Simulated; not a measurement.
# Cs2Br6Co2, a composed functional: a self-consistent calculation at fixed positions

Program: an electronic-structure code (development build), plane waves with its own PAW datasets. The cell is a known structure type with other elements put in, at an estimated volume. It was generated, and needn't be a real material.

## Input

Lengths are in Å, energies in eV and positions fractional. Keys for the starting density, mixing and convergence are left out.

```yaml
crystal:
  lattice:
    - [7.69867918, 0.0, 0.0]
    - [-3.84933959, 6.66725554, 0.0]
    - [0.0, 0.0, 6.58711586]
  atoms:
    - { symbol: Cs, position: [0.6667, 0.3333, 0.25] }
    - { symbol: Cs, position: [0.3334, 0.6667, 0.75] }
    - { symbol: Br, position: [0.1667, 0.8333, 0.25] }
    - { symbol: Br, position: [0.3334, 0.1667, 0.75] }
    - { symbol: Br, position: [0.1667, 0.3334, 0.25] }
    - { symbol: Br, position: [0.8333, 0.1667, 0.75] }
    - { symbol: Br, position: [0.6666, 0.8333, 0.25] }
    - { symbol: Br, position: [0.8333, 0.6666, 0.75] }
    - { symbol: Co, position: [0.0, 0.0, 0.0] }
    - { symbol: Co, position: [0.0, 0.0, 0.5] }
kpoints:
  mp_grid: { grid: [3, 3, 3], shift: [0.0, 0.0, 0.0] }
magnetization:
  spin_polarized: false
scf:
  occupations: { method: fermi_dirac, width: 0.071 }
  lower_state_search: "off"
hamiltonian:
  pseudopotentials: { kind: paw }
  xc:
    exchange: { pbe: { weight: 1.0, kappa: 0.679, mu: 0.1343 } }
    correlation: pbe
basis:
  ecutwfc: 420
```

## Result

- Free energy: -37770.5588 eV per cell, -3777.0559 eV per atom (its zero depends on the PAW datasets)
- Energy extrapolated to zero smearing: -37770.4067 eV per cell
- Valence electrons: 94
- k-points at the start of the run: 8
- Spin: not polarised

Electrons near each atom are the smooth valence density's integral over a sphere (radii in Å: Cs 1.40, Br 1.40, Co 1.39). The spheres may overlap, only waves up to 11 Å⁻¹ are summed, and the values aren't ionic charges.

| Atom | Electrons |
|---|---|
| Cs 1 | 6.67 |
| Cs 2 | 6.67 |
| Br 3 | 5.98 |
| Br 4 | 5.98 |
| Br 5 | 5.98 |
| Br 6 | 5.98 |
| Br 7 | 5.98 |
| Br 8 | 5.98 |
| Co 9 | 15.90 |
| Co 10 | 15.90 |

Long-wave Fourier components of the smooth valence density, as its integral over the cell times exp(-iG·r), in electrons:

| h k l | d, Å | Re | Im |
|---|---|---|---|
| 0 1 0 | 6.667 | 30.5 | 0.00 |
| 1 0 0 | 6.667 | 30.5 | 0.00 |
| 1 -1 0 | 6.667 | 30.5 | 0.00 |
| 0 1 1 | 4.686 | -1.02 | 0.00 |
| 0 1 -1 | 4.686 | 1.02 | 0.00 |
| 1 0 1 | 4.686 | 1.02 | 0.00 |
| 1 0 -1 | 4.686 | -1.02 | 0.00 |
| 1 -1 1 | 4.686 | -1.02 | 0.00 |
| 1 -1 -1 | 4.686 | 1.02 | 0.00 |
| 1 1 0 | 3.849 | 28.2 | 0.00 |
| 1 -2 0 | 3.849 | 28.2 | 0.00 |
| 2 -1 0 | 3.849 | 28.2 | -0.01 |
| 0 2 0 | 3.334 | 12.4 | 0.00 |
| 2 0 0 | 3.334 | 12.4 | 0.00 |

This state isn't known to be the ground state.
